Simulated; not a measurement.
# LuAl8Fe4, PBE: a self-consistent calculation at fixed positions

Program: an electronic-structure code (development build), plane waves with its own PAW datasets. The cell is strained, with displaced atoms. It was generated, and needn't be a real material.

## Input

Lengths are in Å, energies in eV and positions fractional. Keys for the starting density, mixing and convergence are left out.

```yaml
crystal:
  lattice:
    - [0.060409, 0.057343, 5.05349]
    - [4.403109, -4.385691, 2.529397]
    - [4.27231, 4.315302, -2.424899]
  atoms:
    - { symbol: Lu, position: [0.006852, 0.03091, 0.021835] }
    - { symbol: Al, position: [0.478857, 0.794773, 0.785807] }
    - { symbol: Al, position: [0.329425, 0.192782, 0.817405] }
    - { symbol: Al, position: [0.49815, 0.2251, 0.21268] }
    - { symbol: Al, position: [0.726759, 0.760602, 0.235479] }
    - { symbol: Al, position: [0.027868, 0.349499, 0.343894] }
    - { symbol: Al, position: [0.354114, 0.629942, 0.32107] }
    - { symbol: Al, position: [0.959458, 0.694684, 0.686067] }
    - { symbol: Al, position: [0.602108, 0.37806, 0.646584] }
    - { symbol: Fe, position: [0.489981, 0.969673, 0.465881] }
    - { symbol: Fe, position: [0.439949, 0.512478, 0.989231] }
    - { symbol: Fe, position: [0.921001, 0.013563, 0.468112] }
    - { symbol: Fe, position: [0.006728, 0.483516, 0.969614] }
kpoints:
  mp_grid: { grid: [4, 3, 3], shift: [0.0, 0.0, 0.5] }
magnetization:
  spin_polarized: false
scf:
  occupations: { method: methfessel_paxton, width: 0.1359 }
  lower_state_search: "off"
hamiltonian:
  pseudopotentials: { kind: paw }
  xc: pbe
basis:
  ecutwfc: 420
```

## Result

- Free energy: -36956.3784 eV per cell, -2842.7983 eV per atom (its zero depends on the PAW datasets)
- Energy extrapolated to zero smearing: -36956.3755 eV per cell
- Valence electrons: 113
- k-points at the start of the run: 19
- Spin: not polarised

Electrons near each atom are the smooth valence density's integral over a sphere (radii in Å: Lu 1.40, Al 1.40, Fe 1.40). The spheres may overlap, only waves up to 11 Å⁻¹ are summed, and the values aren't ionic charges.

| Atom | Electrons |
|---|---|
| Lu 1 | 22.97 |
| Al 2 | 2.39 |
| Al 3 | 2.47 |
| Al 4 | 2.69 |
| Al 5 | 2.55 |
| Al 6 | 2.19 |
| Al 7 | 2.43 |
| Al 8 | 2.38 |
| Al 9 | 2.23 |
| Fe 10 | 16.06 |
| Fe 11 | 16.18 |
| Fe 12 | 15.93 |
| Fe 13 | 16.12 |

Long-wave Fourier components of the smooth valence density, as its integral over the cell times exp(-iG·r), in electrons:

| h k l | d, Å | Re | Im |
|---|---|---|---|
| 0 1 0 | 6.213 | 18.8 | -2.76 |
| 0 0 1 | 6.111 | 20.5 | -5.58 |
| 1 0 0 | 4.420 | 16.8 | -1.07 |
| 1 1 0 | 4.412 | 16.4 | 0.95 |
| 0 1 -1 | 4.378 | -30.6 | 5.11 |
| 0 1 1 | 4.336 | -31.6 | -16.8 |
| 1 1 -1 | 4.333 | 18.4 | 0.43 |
| 1 0 -1 | 4.320 | 19.4 | -11.4 |
| 1 0 1 | 3.126 | 20.3 | -11.3 |
| 1 -1 0 | 3.119 | 14.8 | 17.2 |
| 1 1 1 | 3.115 | 16.4 | -6.64 |
| 1 2 0 | 3.110 | 16.3 | -9.36 |
| 0 2 0 | 3.107 | 58.9 | -3.68 |
| 1 2 -1 | 3.090 | 16.5 | -5.46 |

This state isn't known to be the ground state.
